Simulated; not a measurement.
# Rb, r2SCAN: a self-consistent calculation at fixed positions

Program: an electronic-structure code (development build), plane waves with its own PAW datasets. The system is an isolated atom, molecule or cluster in a periodic box.

## Input

Lengths are in Å, energies in eV and positions fractional. Keys for the starting density, mixing and convergence are left out.

```yaml
crystal:
  lattice:
    - [9.171573, 0.0, 0.0]
    - [0.0, 10.973018, 0.0]
    - [0.0, 0.0, 9.16609]
  atoms:
    - { symbol: Rb, position: [0.417291, 0.847518, 0.528707] }
kpoints:
  mp_grid: { grid: [1, 1, 1], shift: [0.0, 0.0, 0.0] }
magnetization:
  spin_polarized: false
scf:
  occupations: { method: fermi_dirac, width: 0.0527 }
  lower_state_search: "off"
hamiltonian:
  pseudopotentials: { kind: paw }
  xc: r2scan
basis:
  ecutwfc: 500
```

## Result

- Free energy: -3277.2504 eV per cell, -3277.2504 eV per atom (its zero depends on the PAW datasets)
- Energy extrapolated to zero smearing: -3277.2139 eV per cell
- Valence electrons: 9
- k-points at the start of the run: 1
- Spin: not polarised

Electrons near each atom are the smooth valence density's integral over a sphere (radii in Å: Rb 1.40). The spheres may overlap, only waves up to 11 Å⁻¹ are summed, and the values aren't ionic charges.

| Atom | Electrons |
|---|---|
| Rb 1 | 7.42 |

Long-wave Fourier components of the smooth valence density, as its integral over the cell times exp(-iG·r), in electrons:

| h k l | d, Å | Re | Im |
|---|---|---|---|
| 0 1 0 | 10.973 | 4.70 | 6.69 |
| 1 0 0 | 9.172 | -6.78 | -3.88 |
| 0 0 1 | 9.166 | -7.69 | 1.40 |
| 1 1 0 | 7.037 | -0.68 | -7.28 |
| 1 -1 0 | 7.037 | -6.62 | 3.10 |
| 0 1 1 | 7.035 | -5.21 | -5.13 |
| 0 1 -1 | 7.035 | -3.06 | -6.63 |
| 1 0 1 | 6.483 | 6.68 | 2.36 |
| 1 0 -1 | 6.483 | 5.42 | 4.56 |
| 1 1 1 | 5.582 | 1.81 | 6.45 |
| 1 1 -1 | 5.582 | -0.58 | 6.67 |
| 1 -1 1 | 5.582 | 5.45 | -3.88 |
| 1 -1 -1 | 5.582 | 6.47 | -1.71 |
| 0 2 0 | 5.487 | -2.27 | 6.31 |

This state isn't known to be the ground state.
